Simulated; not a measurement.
# Sn2Ca6H4, a composed functional: a self-consistent calculation at fixed positions

Program: an electronic-structure code (development build), plane waves with its own PAW datasets. The cell is a slab in vacuum. It was generated, and needn't be a real material.

## Input

Lengths are in Å, energies in eV and positions fractional. Keys for the starting density, mixing and convergence are left out.

```yaml
crystal:
  lattice:
    - [8.798086, 0.0, 0.0]
    - [-1.471979, -7.219944, 0.0]
    - [0.0, 0.0, 12.666621]
  atoms:
    - { symbol: Sn, position: [0.334376, 0.235273, 0.315321] }
    - { symbol: Sn, position: [0.297759, 0.678872, 0.0145] }
    - { symbol: Ca, position: [0.983707, 0.893995, 0.127495] }
    - { symbol: Ca, position: [0.653656, 0.025888, 0.222766] }
    - { symbol: Ca, position: [0.299526, 0.762712, 0.300778] }
    - { symbol: Ca, position: [0.361684, 0.166104, 0.050349] }
    - { symbol: Ca, position: [0.64869, 0.589242, 0.193178] }
    - { symbol: Ca, position: [0.027307, 0.363188, 0.145976] }
    - { symbol: H, position: [0.09478, 0.138523, 0.053731] }
    - { symbol: H, position: [0.731228, 0.839436, 0.09724] }
    - { symbol: H, position: [0.548891, 0.801447, 0.284025] }
    - { symbol: H, position: [0.910266, 0.110424, 0.220442] }
kpoints:
  mp_grid: { grid: [2, 3, 1], shift: [0.5, 0.5, 0.0] }
magnetization:
  spin_polarized: false
scf:
  occupations: { method: fermi_dirac }
  lower_state_search: "off"
hamiltonian:
  pseudopotentials: { kind: paw }
  xc:
    exchange: { pbe: { weight: 1.0, kappa: 0.521, mu: 0.2422 } }
    correlation: pbe
basis:
  ecutwfc: 420
```

## Result

- Free energy: -23036.2462 eV per cell, -1919.6872 eV per atom (its zero depends on the PAW datasets)
- Energy extrapolated to zero smearing: -23036.0725 eV per cell
- Valence electrons: 92
- k-points at the start of the run: 3
- Spin: not polarised

Electrons near each atom are the smooth valence density's integral over a sphere (radii in Å: Sn 1.40, Ca 1.40, H 0.66). The spheres may overlap, only waves up to 11 Å⁻¹ are summed, and the values aren't ionic charges.

| Atom | Electrons |
|---|---|
| Sn 1 | 12.10 |
| Sn 2 | 12.09 |
| Ca 3 | 8.46 |
| Ca 4 | 8.51 |
| Ca 5 | 8.34 |
| Ca 6 | 8.32 |
| Ca 7 | 8.37 |
| Ca 8 | 8.39 |
| H 9 | 0.67 |
| H 10 | 0.65 |
| H 11 | 0.71 |
| H 12 | 0.67 |

Long-wave Fourier components of the smooth valence density, as its integral over the cell times exp(-iG·r), in electrons:

| h k l | d, Å | Re | Im |
|---|---|---|---|
| 0 0 1 | 12.667 | 33.3 | -61.2 |
| 1 0 0 | 8.621 | -11.1 | -24.0 |
| 0 1 0 | 7.220 | 5.37 | 2.31 |
| 1 0 1 | 7.127 | -2.86 | -0.65 |
| 1 0 -1 | 7.127 | 10.9 | -14.9 |
| 0 0 2 | 6.333 | -13.9 | -19.8 |
| 0 1 1 | 6.272 | -3.26 | 1.40 |
| 0 1 -1 | 6.272 | 1.99 | 13.5 |
| 1 -1 0 | 6.176 | 2.53 | 3.80 |
| 1 -1 1 | 5.551 | -0.80 | -0.56 |
| 1 -1 -1 | 5.551 | -3.49 | 10.7 |
| 1 0 2 | 5.104 | 16.9 | -27.6 |
| 1 0 -2 | 5.104 | -7.67 | -0.33 |
| 1 1 0 | 5.060 | -3.12 | 3.07 |

This state isn't known to be the ground state.
